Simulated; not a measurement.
# Tl2, r2SCAN: a self-consistent calculation at fixed positions

Program: an electronic-structure code (development build), plane waves with its own PAW datasets. The cell is a known structure type with other elements put in, at an estimated volume. It was generated, and needn't be a real material.

## Input

Lengths are in Å, energies in eV and positions fractional. Keys for the starting density, mixing and convergence are left out.

```yaml
crystal:
  lattice:
    - [3.26327725, 2.95070665, 0.01569365]
    - [3.26985482, -2.95788245, 0.04665011]
    - [1.09473052, 0.0144447, -3.01050199]
  atoms:
    - { symbol: Tl, position: [0.247092, 0.290281, 0.813473] }
    - { symbol: Tl, position: [0.676119, 0.697905, 0.255976] }
kpoints:
  mp_grid: { grid: [4, 4, 6], shift: [0.0, 0.0, 0.0] }
magnetization:
  spin_polarized: false
scf:
  occupations: { method: cold, width: 0.0106 }
  lower_state_search: "off"
hamiltonian:
  pseudopotentials: { kind: paw }
  xc: r2scan
basis:
  ecutwfc: 500
```

## Result

- Free energy: -22916.6887 eV per cell, -11458.3444 eV per atom (its zero depends on the PAW datasets)
- Energy extrapolated to zero smearing: -22916.6887 eV per cell
- Valence electrons: 26
- k-points at the start of the run: 52
- Spin: not polarised

Electrons near each atom are the smooth valence density's integral over a sphere (radii in Å: Tl 1.40). The spheres may overlap, only waves up to 11 Å⁻¹ are summed, and the values aren't ionic charges.

| Atom | Electrons |
|---|---|
| Tl 1 | 11.33 |
| Tl 2 | 11.33 |

Long-wave Fourier components of the smooth valence density, as its integral over the cell times exp(-iG·r), in electrons:

| h k l | d, Å | Re | Im |
|---|---|---|---|
| 0 1 0 | 4.276 | -5.28 | -0.20 |
| 1 0 0 | 4.253 | -3.95 | -0.97 |
| 1 1 0 | 3.080 | -11.9 | -3.39 |
| 0 0 1 | 3.021 | 2.43 | -0.54 |
| 1 -1 0 | 2.954 | 13.3 | 2.75 |
| 1 0 1 | 2.796 | 11.7 | 0.27 |
| 0 1 1 | 2.777 | 11.1 | -2.03 |
| 1 1 1 | 2.640 | -7.60 | -0.46 |
| 0 1 -1 | 2.242 | -8.94 | -2.33 |
| 1 0 -1 | 2.226 | -8.23 | -4.07 |
| 0 2 0 | 2.138 | -7.17 | -0.53 |
| 2 0 0 | 2.126 | -6.81 | -3.57 |
| 1 -1 1 | 2.123 | 0.93 | -0.01 |
| 1 -1 -1 | 2.101 | 1.84 | 0.83 |

This state isn't known to be the ground state.
